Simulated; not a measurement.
# BGaAu2Li4, PBE: a self-consistent calculation at fixed positions

Program: an electronic-structure code (development build), plane waves with its own PAW datasets. The cell is a crystal's, with a point defect. It was generated, and needn't be a real material.

## Input

Lengths are in Å, energies in eV and positions fractional. Keys for the starting density, mixing and convergence are left out.

```yaml
crystal:
  lattice:
    - [-2.945363, 0.121026, 2.984447]
    - [2.938535, -0.074563, 2.97762]
    - [-0.19559, 5.84608, 0.046463]
  atoms:
    - { symbol: B, position: [0.979869, 0.044148, 0.010761] }
    - { symbol: Ga, position: [0.494006, 0.503964, 0.486207] }
    - { symbol: Au, position: [0.025021, 0.459536, 0.757844] }
    - { symbol: Au, position: [0.436127, 0.973858, 0.209656] }
    - { symbol: Li, position: [0.972965, 0.080792, 0.503205] }
    - { symbol: Li, position: [0.585863, 0.466878, 0.984126] }
    - { symbol: Li, position: [0.019535, 0.525905, 0.230334] }
    - { symbol: Li, position: [0.487349, 0.960667, 0.779854] }
kpoints:
  mp_grid: { grid: [4, 4, 3], shift: [0.5, 0.0, 0.0] }
magnetization:
  spin_polarized: false
scf:
  occupations: { method: fermi_dirac }
  lower_state_search: "off"
hamiltonian:
  pseudopotentials: { kind: paw }
  xc: pbe
basis:
  ecutwfc: 420
```

## Result

- Free energy: -31057.1014 eV per cell, -3882.1377 eV per atom (its zero depends on the PAW datasets)
- Energy extrapolated to zero smearing: -31057.0540 eV per cell
- Valence electrons: 66
- k-points at the start of the run: 24
- Spin: not polarised

Electrons near each atom are the smooth valence density's integral over a sphere (radii in Å: B 1.15, Ga 1.40, Au 1.40, Li 1.40). The spheres may overlap, only waves up to 11 Å⁻¹ are summed, and the values aren't ionic charges.

| Atom | Electrons |
|---|---|
| B 1 | 2.46 |
| Ga 2 | 12.23 |
| Au 3 | 18.06 |
| Au 4 | 18.01 |
| Li 5 | 3.42 |
| Li 6 | 3.51 |
| Li 7 | 3.11 |
| Li 8 | 3.04 |

Long-wave Fourier components of the smooth valence density, as its integral over the cell times exp(-iG·r), in electrons:

| h k l | d, Å | Re | Im |
|---|---|---|---|
| 0 0 1 | 5.836 | -3.35 | -0.40 |
| 1 0 0 | 4.187 | -7.29 | -7.09 |
| 0 1 0 | 4.181 | -8.63 | -2.23 |
| 1 0 1 | 3.501 | 1.91 | 21.2 |
| 0 1 -1 | 3.459 | 4.96 | 21.0 |
| 0 1 1 | 3.342 | 15.2 | -19.7 |
| 1 0 -1 | 3.312 | 7.95 | -20.6 |
| 1 1 0 | 2.981 | -11.0 | -8.79 |
| 1 -1 0 | 2.937 | -12.4 | 3.10 |
| 0 0 2 | 2.918 | -11.1 | -2.54 |
| 1 -1 1 | 2.697 | -18.0 | -3.13 |
| 1 1 1 | 2.671 | -13.9 | -4.16 |
| 1 1 -1 | 2.638 | -7.36 | 0.69 |
| 1 -1 -1 | 2.556 | -4.40 | -2.37 |

This state isn't known to be the ground state.
